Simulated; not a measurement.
# Bi2O2Br2Cl, r2SCAN: a self-consistent calculation at fixed positions

Program: an electronic-structure code (development build), plane waves with its own PAW datasets. The cell is a crystal's, with a point defect. It was generated, and needn't be a real material.

## Input

Lengths are in Å, energies in eV and positions fractional. Keys for the starting density, mixing and convergence are left out.

```yaml
crystal:
  lattice:
    - [4.319109, 0.042265, -0.054028]
    - [0.042265, 4.100374, 0.005018]
    - [-0.111437, 0.01035, 8.181012]
  atoms:
    - { symbol: Bi, position: [0.968697, 0.492009, 0.183632] }
    - { symbol: Bi, position: [0.501835, 0.054941, 0.862467] }
    - { symbol: O, position: [0.946413, 0.039443, 0.98919] }
    - { symbol: O, position: [0.543837, 0.530091, 0.987786] }
    - { symbol: Br, position: [0.972784, 0.502084, 0.638074] }
    - { symbol: Br, position: [0.473897, 0.007435, 0.36255] }
    - { symbol: Cl, position: [0.937366, 0.944076, 0.500843] }
kpoints:
  mp_grid: { grid: [4, 5, 3], shift: [0.0, 0.0, 0.0] }
magnetization:
  spin_polarized: false
scf:
  occupations: { method: fermi_dirac }
  lower_state_search: "off"
hamiltonian:
  pseudopotentials: { kind: paw }
  xc: r2scan
basis:
  ecutwfc: 500
```

## Result

- Free energy: -32623.5763 eV per cell, -4660.5109 eV per atom (its zero depends on the PAW datasets)
- Energy extrapolated to zero smearing: -32623.5234 eV per cell
- Valence electrons: 63
- k-points at the start of the run: 31
- Spin: not polarised

Electrons near each atom are the smooth valence density's integral over a sphere (radii in Å: Bi 1.40, O 0.95, Br 1.40, Cl 1.28). The spheres may overlap, only waves up to 11 Å⁻¹ are summed, and the values aren't ionic charges.

| Atom | Electrons |
|---|---|
| Bi 1 | 12.45 |
| Bi 2 | 12.63 |
| O 3 | 5.59 |
| O 4 | 5.60 |
| Br 5 | 6.32 |
| Br 6 | 6.22 |
| Cl 7 | 6.56 |

Long-wave Fourier components of the smooth valence density, as its integral over the cell times exp(-iG·r), in electrons:

| h k l | d, Å | Re | Im |
|---|---|---|---|
| 0 0 1 | 8.179 | 11.4 | -1.17 |
| 1 0 0 | 4.317 | 4.26 | 7.20 |
| 0 1 0 | 4.100 | 3.86 | -2.74 |
| 0 0 2 | 4.090 | 5.23 | 4.01 |
| 1 0 -1 | 3.860 | -7.04 | 12.1 |
| 1 0 1 | 3.777 | -6.18 | -7.72 |
| 0 1 1 | 3.669 | -0.42 | 5.42 |
| 0 1 -1 | 3.661 | -4.05 | -13.1 |
| 1 0 -2 | 3.009 | -2.40 | 22.0 |
| 1 1 0 | 3.003 | -9.49 | 0.75 |
| 1 -1 0 | 2.943 | -8.64 | -2.57 |
| 1 0 2 | 2.931 | 0.80 | -15.5 |
| 0 1 2 | 2.900 | 9.30 | 19.2 |
| 0 1 -2 | 2.891 | 4.52 | -16.1 |

This state isn't known to be the ground state.
